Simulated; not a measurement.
# Au6Ga2Sr2, a composed functional: a self-consistent calculation at fixed positions

Program: an electronic-structure code (development build), plane waves with its own PAW datasets. The cell is a known structure type with other elements put in, at an estimated volume, with no exact symmetry. It was generated, and needn't be a real material.

## Input

Lengths are in Å, energies in eV and positions fractional. Keys for the starting density, mixing and convergence are left out.

```yaml
crystal:
  lattice:
    - [6.25502825, 0.18508283, -0.01387926]
    - [0.18508283, 6.24486835, -0.20738622]
    - [-0.01215435, -0.18161326, 5.51413708]
  atoms:
    - { symbol: Au, position: [0.983623, 0.501147, 0.496766] }
    - { symbol: Au, position: [0.967241, 0.017035, 0.513669] }
    - { symbol: Au, position: [0.501321, 0.03698, 0.492192] }
    - { symbol: Au, position: [0.477397, 0.519061, 0.474069] }
    - { symbol: Au, position: [0.252896, 0.256383, 0.833712] }
    - { symbol: Au, position: [0.736456, 0.729418, 0.174106] }
    - { symbol: Ga, position: [0.239378, 0.223714, 0.271145] }
    - { symbol: Ga, position: [0.710574, 0.785813, 0.738764] }
    - { symbol: Sr, position: [0.267064, 0.728169, 0.000247] }
    - { symbol: Sr, position: [0.771566, 0.256496, 0.986084] }
kpoints:
  mp_grid: { grid: [3, 3, 3], shift: [0.0, 0.0, 0.0] }
magnetization:
  spin_polarized: false
scf:
  occupations: { method: fermi_dirac }
  lower_state_search: "off"
hamiltonian:
  pseudopotentials: { kind: paw }
  xc: { exchange: r2scan, correlation: pbesol }
basis:
  ecutwfc: 500
```

## Result

- Free energy: -93784.4205 eV per cell, -9378.4421 eV per atom (its zero depends on the PAW datasets)
- Energy extrapolated to zero smearing: -93784.3770 eV per cell
- Valence electrons: 160
- k-points at the start of the run: 14
- Spin: not polarised

Electrons near each atom are the smooth valence density's integral over a sphere (radii in Å: Au 1.40, Ga 1.40, Sr 1.40). The spheres may overlap, only waves up to 11 Å⁻¹ are summed, and the values aren't ionic charges.

| Atom | Electrons |
|---|---|
| Au 1 | 17.92 |
| Au 2 | 17.91 |
| Au 3 | 18.04 |
| Au 4 | 17.92 |
| Au 5 | 17.99 |
| Au 6 | 18.01 |
| Ga 7 | 12.46 |
| Ga 8 | 12.32 |
| Sr 9 | 8.03 |
| Sr 10 | 8.05 |

Long-wave Fourier components of the smooth valence density, as its integral over the cell times exp(-iG·r), in electrons:

| h k l | d, Å | Re | Im |
|---|---|---|---|
| 1 0 0 | 6.247 | -3.89 | 2.52 |
| 0 1 0 | 6.226 | -0.16 | -3.89 |
| 0 0 1 | 5.505 | -36.6 | -2.06 |
| 1 1 0 | 4.546 | -37.8 | -2.09 |
| 1 -1 0 | 4.285 | 36.3 | 9.16 |
| 0 1 -1 | 4.266 | -8.39 | -2.01 |
| 1 0 -1 | 4.133 | -4.18 | -4.25 |
| 1 0 1 | 4.127 | 3.41 | -0.86 |
| 0 1 1 | 3.996 | 3.13 | 7.88 |
| 1 1 -1 | 3.593 | 4.92 | -5.07 |
| 1 -1 1 | 3.457 | -4.92 | -3.29 |
| 1 1 1 | 3.424 | -5.40 | -4.71 |
| 1 -1 -1 | 3.311 | 7.44 | 0.29 |
| 2 0 0 | 3.123 | -3.96 | 5.63 |

This state isn't known to be the ground state.
